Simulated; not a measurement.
# Cu2N2, PBE +U: a self-consistent calculation at fixed positions

Program: an electronic-structure code (development build), plane waves with its own PAW datasets. The cell is a known structure type with other elements put in, at an estimated volume. It was generated, and needn't be a real material.

## Input

Lengths are in Å, energies in eV and positions fractional. Keys for the starting density, mixing and convergence are left out.

```yaml
crystal:
  lattice:
    - [4.11834272, 2.05917136, 2.05917136]
    - [2.05917136, 4.11834272, 2.05917136]
    - [2.05917136, 2.05917136, 4.11834272]
  atoms:
    - { symbol: Cu, position: [0.0, 0.0, 0.0], spin: 2.0 }
    - { symbol: Cu, position: [0.5, 0.5, 0.5], spin: 2.0 }
    - { symbol: "N", position: [0.25, 0.25, 0.25] }
    - { symbol: "N", position: [0.75, 0.75, 0.75] }
kpoints:
  mp_grid: { grid: [7, 7, 7], shift: [0.0, 0.0, 0.0] }
magnetization:
  spin_polarized: true
scf:
  occupations: { method: fermi_dirac }
hamiltonian:
  pseudopotentials: { kind: paw }
  xc: pbe
  hubbard:
    projectors: all-electron-ortho-atomic
    sites: [{ species: Cu, l: d, u_eff: 2.41 }]
basis:
  ecutwfc: 420
```

## Result

- Free energy: -14012.8443 eV per cell, -3503.2111 eV per atom (its zero depends on the PAW datasets)
- Energy extrapolated to zero smearing: -14012.8105 eV per cell
- Valence electrons: 48
- k-points at the start of the run: 44
- Spin: collinear, with every site's spin moment under 0.01 μB

Electrons near each atom are the smooth valence density's integral over a sphere (radii in Å: Cu 1.40, N 1.02). The spheres may overlap, only waves up to 11 Å⁻¹ are summed, and the values aren't ionic charges.

| Atom | Electrons |
|---|---|
| Cu 1 | 19.20 |
| Cu 2 | 19.20 |
| N 3 | 4.81 |
| N 4 | 4.81 |

Long-wave Fourier components of the smooth valence density, as its integral over the cell times exp(-iG·r), in electrons:

| h k l | d, Å | Re | Im |
|---|---|---|---|
| 1 0 1 | 2.378 | 20.4 | 0.00 |
| 0 1 1 | 2.378 | 20.4 | 0.00 |
| 1 1 0 | 2.378 | 20.4 | 0.00 |
| 2 2 2 | 2.378 | 20.4 | 0.00 |
| 1 2 1 | 2.059 | 27.5 | 0.00 |
| 1 1 2 | 2.059 | 27.5 | 0.00 |
| 2 1 1 | 2.059 | 27.5 | 0.00 |
| 0 1 -1 | 1.456 | 18.4 | 0.00 |
| 1 0 -1 | 1.456 | 18.4 | 0.00 |
| 1 -1 0 | 1.456 | 18.4 | 0.00 |
| 2 3 3 | 1.456 | 18.4 | 0.00 |
| 3 2 3 | 1.456 | 18.4 | 0.00 |
| 3 3 2 | 1.456 | 18.4 | 0.00 |
| 3 1 2 | 1.242 | 12.2 | 0.00 |

This state isn't known to be the ground state.
